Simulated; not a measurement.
# Au3Nd, r2SCAN: a self-consistent calculation at fixed positions

Program: an electronic-structure code (development build), plane waves with its own PAW datasets. The cell is a known structure type with other elements put in, then strained and with its atoms displaced. It was generated, and needn't be a real material.

## Input

Lengths are in Å, energies in eV and positions fractional. Keys for the starting density, mixing and convergence are left out.

```yaml
crystal:
  lattice:
    - [-0.000119, 3.481641, 3.47705]
    - [3.481521, -0.000433, 3.477364]
    - [3.479052, 3.479487, 0.002036]
  atoms:
    - { symbol: Au, position: [0.221825, 0.306709, 0.213159] }
    - { symbol: Au, position: [0.71757, 0.680393, 0.780333] }
    - { symbol: Au, position: [0.040765, 0.962203, 0.033682] }
    - { symbol: Nd, position: [0.511082, 0.512883, 0.458701] }
kpoints:
  mp_grid: { grid: [5, 5, 5], shift: [0.0, 0.0, 0.0] }
magnetization:
  spin_polarized: false
scf:
  occupations: { method: fermi_dirac, width: 0.0329 }
  lower_state_search: standard
hamiltonian:
  pseudopotentials: { kind: paw }
  xc: r2scan
basis:
  ecutwfc: 500
```

## Result

- Free energy: -46834.8042 eV per cell, -11708.7010 eV per atom (its zero depends on the PAW datasets)
- Energy extrapolated to zero smearing: -46834.7674 eV per cell
- Valence electrons: 71
- k-points at the start of the run: 63
- Spin: not polarised

Electrons near each atom are the smooth valence density's integral over a sphere (radii in Å: Au 1.40, Nd 1.40). The spheres may overlap, only waves up to 11 Å⁻¹ are summed, and the values aren't ionic charges.

| Atom | Electrons |
|---|---|
| Au 1 | 17.98 |
| Au 2 | 17.98 |
| Au 3 | 17.90 |
| Nd 4 | 11.60 |

Long-wave Fourier components of the smooth valence density, as its integral over the cell times exp(-iG·r), in electrons:

| h k l | d, Å | Re | Im |
|---|---|---|---|
| 0 1 0 | 4.019 | -5.88 | 3.66 |
| 1 0 0 | 4.018 | 4.78 | -3.11 |
| 1 1 1 | 4.018 | 10.8 | -2.84 |
| 0 0 1 | 4.015 | 11.6 | -5.18 |
| 1 0 1 | 3.481 | -5.97 | -9.90 |
| 0 1 1 | 3.480 | -5.13 | 0.14 |
| 1 1 0 | 3.476 | -2.73 | -6.96 |
| 1 -1 0 | 2.462 | 30.8 | -1.83 |
| 1 2 1 | 2.460 | 29.5 | 4.74 |
| 2 1 1 | 2.460 | 30.1 | 3.72 |
| 1 1 2 | 2.460 | 31.5 | 2.79 |
| 0 1 -1 | 2.459 | 28.8 | 2.83 |
| 1 0 -1 | 2.459 | 32.4 | 1.17 |
| 2 0 1 | 2.099 | -0.41 | -6.59 |

This state isn't known to be the ground state.
